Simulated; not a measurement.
# ScCdN3O6, a composed functional: a self-consistent calculation at fixed positions

Program: an electronic-structure code (development build), plane waves with its own PAW datasets. The cell is a known structure type with other elements put in, at an estimated volume. It was generated, and needn't be a real material.

## Input

Lengths are in Å, energies in eV and positions fractional. Keys for the starting density, mixing and convergence are left out.

```yaml
crystal:
  lattice:
    - [5.229355, 0.0, 0.0]
    - [0.0, 5.229355, 0.0]
    - [0.0, 0.0, 5.229355]
  atoms:
    - { symbol: Sc, position: [0.0, 0.0, 0.0] }
    - { symbol: Cd, position: [0.5, 0.5, 0.5] }
    - { symbol: "N", position: [0.0, 0.5, 0.5] }
    - { symbol: "N", position: [0.5, 0.0, 0.5] }
    - { symbol: "N", position: [0.5, 0.5, 0.0] }
    - { symbol: O, position: [0.0, 0.24, 0.5] }
    - { symbol: O, position: [0.0, 0.76, 0.5] }
    - { symbol: O, position: [0.5, 0.0, 0.24] }
    - { symbol: O, position: [0.5, 0.0, 0.76] }
    - { symbol: O, position: [0.24, 0.5, 0.0] }
    - { symbol: O, position: [0.76, 0.5, 0.0] }
kpoints:
  mp_grid: { grid: [4, 4, 4], shift: [0.5, 0.5, 0.5] }
magnetization:
  spin_polarized: false
scf:
  occupations: { method: fermi_dirac }
  lower_state_search: "off"
hamiltonian:
  pseudopotentials: { kind: paw }
  xc: { exchange: r2scan, correlation: pbesol }
basis:
  ecutwfc: 500
```

## Result

- Free energy: -14972.0393 eV per cell, -1361.0945 eV per atom (its zero depends on the PAW datasets)
- Energy extrapolated to zero smearing: -14971.7900 eV per cell
- Valence electrons: 82
- k-points at the start of the run: 4
- Spin: not polarised

Electrons near each atom are the smooth valence density's integral over a sphere (radii in Å: Sc 1.40, Cd 1.40, N 1.02, O 0.95). The spheres may overlap, only waves up to 11 Å⁻¹ are summed, and the values aren't ionic charges.

| Atom | Electrons |
|---|---|
| Sc 1 | 8.95 |
| Cd 2 | 18.55 |
| N 3 | 5.36 |
| N 4 | 5.36 |
| N 5 | 5.36 |
| O 6 | 5.69 |
| O 7 | 5.69 |
| O 8 | 5.69 |
| O 9 | 5.69 |
| O 10 | 5.69 |
| O 11 | 5.69 |

Long-wave Fourier components of the smooth valence density, as its integral over the cell times exp(-iG·r), in electrons:

| h k l | d, Å | Re | Im |
|---|---|---|---|
| 0 0 1 | 5.229 | -12.2 | 0.00 |
| 0 1 0 | 5.229 | -12.2 | 0.00 |
| 1 0 0 | 5.229 | -12.2 | 0.00 |
| 0 1 1 | 3.698 | 8.87 | 0.00 |
| 0 1 -1 | 3.698 | 8.87 | 0.00 |
| 1 0 1 | 3.698 | 8.87 | 0.00 |
| 1 0 -1 | 3.698 | 8.87 | 0.00 |
| 1 1 0 | 3.698 | 8.87 | 0.00 |
| 1 -1 0 | 3.698 | 8.87 | 0.00 |
| 1 1 1 | 3.019 | 0.43 | 0.00 |
| 1 1 -1 | 3.019 | 0.43 | 0.00 |
| 1 -1 1 | 3.019 | 0.43 | 0.00 |
| 1 -1 -1 | 3.019 | 0.43 | 0.00 |
| 0 0 2 | 2.615 | 33.7 | 0.00 |

This state isn't known to be the ground state.
